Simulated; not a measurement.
# Cs2Se6Y2Zn2S, a composed functional: a self-consistent calculation at fixed positions

Program: an electronic-structure code (development build), plane waves with its own PAW datasets. The cell is a crystal's, with a point defect. It was generated, and needn't be a real material.

## Input

Lengths are in Å, energies in eV and positions fractional. Keys for the starting density, mixing and convergence are left out.

```yaml
crystal:
  lattice:
    - [4.297043, -0.035391, 0.084899]
    - [2.216103, -8.15082, 0.030843]
    - [-0.22406, -0.016041, -11.261736]
  atoms:
    - { symbol: Cs, position: [0.736477, 0.518609, 0.747568] }
    - { symbol: Cs, position: [0.257412, 0.481688, 0.249794] }
    - { symbol: Se, position: [0.371635, 0.242541, 0.938999] }
    - { symbol: Se, position: [0.620359, 0.762795, 0.443443] }
    - { symbol: Se, position: [0.626042, 0.757056, 0.057747] }
    - { symbol: Se, position: [0.378096, 0.239712, 0.550332] }
    - { symbol: "Y", position: [0.000775, 0.997429, 0.999988] }
    - { symbol: "Y", position: [0.003457, 0.998642, 0.498458] }
    - { symbol: Se, position: [0.047652, 0.895764, 0.753687] }
    - { symbol: Se, position: [0.946021, 0.106463, 0.249687] }
    - { symbol: Zn, position: [0.452301, 0.073295, 0.749952] }
    - { symbol: Zn, position: [0.541673, 0.920091, 0.24846] }
    - { symbol: S, position: [0.690964, 0.329076, 0.020533] }
kpoints:
  mp_grid: { grid: [4, 3, 2], shift: [0.5, 0.5, 0.5] }
magnetization:
  spin_polarized: false
scf:
  occupations: { method: fermi_dirac }
  lower_state_search: "off"
hamiltonian:
  pseudopotentials: { kind: paw }
  xc:
    exchange: { pbe: { weight: 1.0, kappa: 0.527, mu: 0.2 } }
    correlation: pbesol
basis:
  ecutwfc: 420
```

## Result

- Free energy: -59285.2112 eV per cell, -4560.4009 eV per atom (its zero depends on the PAW datasets)
- Energy extrapolated to zero smearing: -59285.2107 eV per cell
- Valence electrons: 166
- k-points at the start of the run: 12
- Spin: not polarised

Electrons near each atom are the smooth valence density's integral over a sphere (radii in Å: Cs 1.40, Se 1.40, Y 1.40, Zn 1.40, S 1.32). The spheres may overlap, only waves up to 11 Å⁻¹ are summed, and the values aren't ionic charges.

| Atom | Electrons |
|---|---|
| Cs 1 | 6.67 |
| Cs 2 | 6.68 |
| Se 3 | 15.57 |
| Se 4 | 15.03 |
| Se 5 | 15.02 |
| Se 6 | 14.99 |
| Y 7 | 8.77 |
| Y 8 | 8.70 |
| Se 9 | 15.07 |
| Se 10 | 15.07 |
| Zn 11 | 11.19 |
| Zn 12 | 11.18 |
| S 13 | 5.76 |

Long-wave Fourier components of the smooth valence density, as its integral over the cell times exp(-iG·r), in electrons:

| h k l | d, Å | Re | Im |
|---|---|---|---|
| 0 0 1 | 11.255 | 5.55 | -1.19 |
| 0 1 0 | 8.132 | 49.1 | -4.17 |
| 0 1 1 | 6.602 | 7.61 | -3.24 |
| 0 1 -1 | 6.581 | -13.0 | -4.15 |
| 0 0 2 | 5.628 | 2.56 | 0.33 |
| 0 1 2 | 4.635 | -12.6 | -2.48 |
| 0 1 -2 | 4.620 | -12.9 | -5.17 |
| 1 1 0 | 4.169 | -15.7 | -1.17 |
| 1 0 0 | 4.135 | -18.9 | 3.49 |
| 0 2 0 | 4.066 | -12.8 | 4.27 |
| 1 1 -1 | 3.958 | 19.1 | -0.07 |
| 1 0 -1 | 3.931 | -17.1 | 3.27 |
| 1 1 1 | 3.862 | -10.9 | -1.18 |
| 1 0 1 | 3.833 | 16.7 | 4.02 |

This state isn't known to be the ground state.
